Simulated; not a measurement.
# Pt, r2SCAN: a self-consistent calculation at fixed positions

Program: an electronic-structure code (development build), plane waves with its own PAW datasets. The cell is a known structure type with other elements put in, at an estimated volume. It was generated, and needn't be a real material.

## Input

Lengths are in Å, energies in eV and positions fractional. Keys for the starting density, mixing and convergence are left out.

```yaml
crystal:
  lattice:
    - [0.0, 2.022448, 2.022448]
    - [2.022448, 0.0, 2.022448]
    - [2.022448, 2.022448, 0.0]
  atoms:
    - { symbol: Pt, position: [0.0, 0.0, 0.0] }
kpoints:
  mp_grid: { grid: [8, 8, 8], shift: [0.0, 0.0, 0.0] }
magnetization:
  spin_polarized: false
scf:
  occupations: { method: fermi_dirac }
  lower_state_search: "off"
hamiltonian:
  pseudopotentials: { kind: paw }
  xc: r2scan
basis:
  ecutwfc: 500
```

## Result

- Free energy: -12536.7231 eV per cell, -12536.7231 eV per atom (its zero depends on the PAW datasets)
- Energy extrapolated to zero smearing: -12536.6903 eV per cell
- Valence electrons: 18
- k-points at the start of the run: 29
- Spin: not polarised

Electrons near each atom are the smooth valence density's integral over a sphere (radii in Å: Pt 1.40). The spheres may overlap, only waves up to 11 Å⁻¹ are summed, and the values aren't ionic charges.

| Atom | Electrons |
|---|---|
| Pt 1 | 16.90 |

Long-wave Fourier components of the smooth valence density, as its integral over the cell times exp(-iG·r), in electrons:

| h k l | d, Å | Re | Im |
|---|---|---|---|
| 0 0 1 | 2.335 | 8.12 | 0.00 |
| 0 1 0 | 2.335 | 8.12 | 0.00 |
| 1 0 0 | 2.335 | 8.12 | 0.00 |
| 1 1 1 | 2.335 | 8.12 | 0.00 |
| 0 1 1 | 2.022 | 6.51 | 0.00 |
| 1 0 1 | 2.022 | 6.51 | 0.00 |
| 1 1 0 | 2.022 | 6.51 | 0.00 |
| 1 2 1 | 1.430 | 2.91 | 0.00 |
| 2 1 1 | 1.430 | 2.91 | 0.00 |
| 0 1 -1 | 1.430 | 2.91 | 0.00 |
| 1 0 -1 | 1.430 | 2.91 | 0.00 |
| 1 1 2 | 1.430 | 2.91 | 0.00 |
| 1 -1 0 | 1.430 | 2.91 | 0.00 |
| 0 1 2 | 1.220 | 1.60 | 0.00 |

This state isn't known to be the ground state.
